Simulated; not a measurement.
# Sb2Mn2, PBE: a self-consistent calculation at fixed positions

Program: an electronic-structure code (development build), plane waves with its own PAW datasets. The cell is strained, with displaced atoms. It was generated, and needn't be a real material.

## Input

Lengths are in Å, energies in eV and positions fractional. Keys for the starting density, mixing and convergence are left out.

```yaml
crystal:
  lattice:
    - [2.0125, 3.520619, 0.003187]
    - [-2.021618, 3.525883, -0.004645]
    - [0.011016, -0.001183, 5.683515]
  atoms:
    - { symbol: Sb, position: [0.326159, 0.322393, 0.263733] }
    - { symbol: Sb, position: [0.684444, 0.656148, 0.744679] }
    - { symbol: Mn, position: [0.978864, 0.024186, 0.99979], spin: 4.5, spin_axis: [1.0, 0.0, 0.0] }
    - { symbol: Mn, position: [0.997251, 0.998408, 0.507454], spin: 4.5, spin_axis: [1.0, 0.0, 0.0] }
kpoints:
  mp_grid: { grid: [5, 5, 3], shift: [0.5, 0.0, 0.5] }
magnetization:
  noncollinear: true
  spin_orbit: false
  spin_spiral: { q: [0.0, 0.0, 0.0] }
scf:
  occupations: { method: gaussian, width: 0.0616 }
hamiltonian:
  pseudopotentials: { kind: paw }
  xc: pbe
basis:
  ecutwfc: 420
```

## Result

- Free energy: -20766.5822 eV per cell, -5191.6456 eV per atom (its zero depends on the PAW datasets)
- Energy extrapolated to zero smearing: -20766.5795 eV per cell
- Valence electrons: 60
- k-points at the start of the run: 38
- Spin: spinor wavefunctions

Electrons near each atom are the smooth valence density's integral over a sphere (radii in Å: Sb 1.40, Mn 1.40). The spheres may overlap, only waves up to 11 Å⁻¹ are summed, and the values aren't ionic charges. The spin moments are the program's own, under a smooth weight round each atom that overlaps its neighbours', so an atom can show some of a neighbour's spin and they needn't add up to the total. Each is in the spiral's frame at its atom.

| Atom | Electrons | Spin moment (x, y, z), μB |
|---|---|---|
| Sb 1 | 13.22 | -0.05, 0.00, 0.00 |
| Sb 2 | 13.25 | -0.04, 0.00, 0.00 |
| Mn 3 | 14.31 | 3.18, 0.00, 0.00 |
| Mn 4 | 14.44 | 3.00, 0.00, 0.00 |

Long-wave Fourier components of the smooth valence density, as its integral over the cell times exp(-iG·r), in electrons:

| h k l | d, Å | Re | Im |
|---|---|---|---|
| 0 0 1 | 5.684 | -1.51 | 0.68 |
| 1 1 0 | 3.523 | 11.3 | -0.30 |
| 0 1 0 | 3.505 | 12.6 | -2.29 |
| 1 0 0 | 3.497 | 13.9 | 1.99 |
| 1 1 -1 | 2.995 | -13.9 | -1.83 |
| 1 1 1 | 2.994 | 15.1 | 0.14 |
| 0 1 -1 | 2.988 | 15.6 | -0.71 |
| 1 0 1 | 2.983 | -15.5 | 2.63 |
| 0 1 1 | 2.978 | -14.8 | -1.78 |
| 1 0 -1 | 2.974 | 16.2 | 0.58 |
| 0 0 2 | 2.842 | 3.10 | -0.02 |
| 1 1 -2 | 2.212 | 25.0 | 1.56 |
| 1 1 2 | 2.212 | 22.5 | -0.79 |
| 0 1 -2 | 2.211 | 21.4 | 0.20 |

This state isn't known to be the ground state.
